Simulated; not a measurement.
# PdI2Cs2Br4, r2SCAN: a self-consistent calculation at fixed positions

Program: an electronic-structure code (development build), plane waves with its own PAW datasets. The cell is strained, with displaced atoms. It was generated, and needn't be a real material.

## Input

Lengths are in Å, energies in eV and positions fractional. Keys for the starting density, mixing and convergence are left out.

```yaml
crystal:
  lattice:
    - [-4.363765, 4.288271, 4.6477]
    - [4.371442, -4.314499, 4.679383]
    - [4.295117, 4.245851, -4.672209]
  atoms:
    - { symbol: Pd, position: [0.979756, 0.020136, 0.000466] }
    - { symbol: I, position: [0.361828, 0.371055, 0.018781] }
    - { symbol: I, position: [0.629518, 0.628738, 0.007105] }
    - { symbol: Cs, position: [0.749732, 0.233008, 0.464878] }
    - { symbol: Cs, position: [0.224403, 0.71434, 0.485683] }
    - { symbol: Br, position: [0.21383, 0.172167, 0.402395] }
    - { symbol: Br, position: [0.200284, 0.786379, 0.955709] }
    - { symbol: Br, position: [0.83393, 0.810466, 0.631747] }
    - { symbol: Br, position: [0.80738, 0.235554, 0.032631] }
kpoints:
  mp_grid: { grid: [3, 3, 3], shift: [0.5, 0.0, 0.5] }
magnetization:
  spin_polarized: false
scf:
  occupations: { method: fermi_dirac }
  lower_state_search: "off"
hamiltonian:
  pseudopotentials: { kind: paw }
  xc: r2scan
basis:
  ecutwfc: 500
```

## Result

- Free energy: -44593.4689 eV per cell, -4954.8299 eV per atom (its zero depends on the PAW datasets)
- Energy extrapolated to zero smearing: -44593.4673 eV per cell
- Valence electrons: 98
- k-points at the start of the run: 14
- Spin: not polarised

Electrons near each atom are the smooth valence density's integral over a sphere (radii in Å: Pd 1.40, I 1.40, Cs 1.40, Br 1.40). The spheres may overlap, only waves up to 11 Å⁻¹ are summed, and the values aren't ionic charges.

| Atom | Electrons |
|---|---|
| Pd 1 | 17.36 |
| I 2 | 15.13 |
| I 3 | 15.13 |
| Cs 4 | 6.67 |
| Cs 5 | 6.68 |
| Br 6 | 6.12 |
| Br 7 | 6.05 |
| Br 8 | 6.25 |
| Br 9 | 6.15 |

Long-wave Fourier components of the smooth valence density, as the integral over the cell of the density times exp(-iG·r), in electrons:

| h k l | d, Å | Re | Im |
|---|---|---|---|
| 0 1 0 | 6.354 | 1.49 | -2.01 |
| 1 0 -1 | 6.343 | 0.20 | -0.08 |
| 0 1 -1 | 6.314 | 5.79 | -3.47 |
| 1 0 0 | 6.278 | 5.31 | 0.78 |
| 1 -1 0 | 6.129 | 32.8 | 3.13 |
| 0 0 1 | 6.032 | 34.7 | -3.12 |
| 1 1 -1 | 4.663 | 20.4 | -2.41 |
| 1 -1 -1 | 4.333 | 33.4 | 4.56 |
| 1 -1 1 | 4.267 | 35.4 | 4.49 |
| 0 2 -1 | 3.721 | 20.1 | 0.78 |
| 2 0 -1 | 3.702 | 18.2 | 2.13 |
| 1 1 -2 | 3.695 | 18.8 | -3.10 |
| 1 1 0 | 3.684 | 21.7 | 1.79 |
| 1 -2 0 | 3.594 | -5.14 | 2.94 |

This state isn't known to be the ground state.
